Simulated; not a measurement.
# Ga2P2, r2SCAN with spin-orbit coupling: a self-consistent calculation at fixed positions

Program: an electronic-structure code (development build), plane waves with its own PAW datasets. The cell is strained, with displaced atoms. It was generated, and needn't be a real material.

## Input

Lengths are in Å, energies in eV and positions fractional. Keys for the starting density, mixing and convergence are left out.

```yaml
crystal:
  lattice:
    - [-2.819086, -0.011688, 2.805742]
    - [2.738443, -0.119204, 2.725098]
    - [-0.107516, 5.409505, -0.130893]
  atoms:
    - { symbol: Ga, position: [0.002197, 0.004319, 0.983686] }
    - { symbol: Ga, position: [0.505601, 0.519111, 0.520947] }
    - { symbol: P, position: [0.021129, 0.508117, 0.244623] }
    - { symbol: P, position: [0.516585, 0.987472, 0.777663] }
kpoints:
  mp_grid: { grid: [5, 5, 4], shift: [0.0, 0.0, 0.5] }
magnetization:
  noncollinear: true
  spin_orbit: true
scf:
  occupations: { method: fermi_dirac, width: 0.0589 }
hamiltonian:
  pseudopotentials: { kind: paw_fr }
  xc: r2scan
basis:
  ecutwfc: 500
```

## Result

- Free energy: -9094.9678 eV per cell, -2273.7420 eV per atom (its zero depends on the PAW datasets)
- Energy extrapolated to zero smearing: -9094.9678 eV per cell
- Valence electrons: 36
- k-points at the start of the run: 50
- Spin: spinor wavefunctions, with every site's spin moment under 0.01 μB

Electrons near each atom are the smooth valence density's integral over a sphere (radii in Å: Ga 1.40, P 1.39). The spheres may overlap, only waves up to 11 Å⁻¹ are summed, and the values aren't ionic charges.

| Atom | Electrons |
|---|---|
| Ga 1 | 12.36 |
| Ga 2 | 12.15 |
| P 3 | 4.57 |
| P 4 | 4.81 |

Long-wave Fourier components of the smooth valence density, as its integral over the cell times exp(-iG·r), in electrons:

| h k l | d, Å | Re | Im |
|---|---|---|---|
| 0 0 1 | 5.402 | 0.79 | 2.53 |
| 1 0 0 | 3.977 | -0.02 | 0.15 |
| 0 1 0 | 3.858 | 0.07 | 1.30 |
| 0 1 -1 | 3.236 | 19.1 | -5.27 |
| 1 0 -1 | 3.212 | 18.9 | 3.98 |
| 1 0 1 | 3.193 | 17.8 | -4.83 |
| 0 1 1 | 3.051 | 18.2 | 2.17 |
| 1 -1 0 | 2.776 | 14.4 | 1.28 |
| 1 1 0 | 2.762 | 14.3 | -1.42 |
| 0 0 2 | 2.701 | 13.9 | -0.13 |
| 1 -1 1 | 2.511 | -0.39 | 1.36 |
| 1 1 -1 | 2.509 | -0.48 | -0.93 |
| 1 -1 -1 | 2.430 | 0.08 | -2.40 |
| 1 1 1 | 2.412 | 0.28 | 2.72 |

This state isn't known to be the ground state.
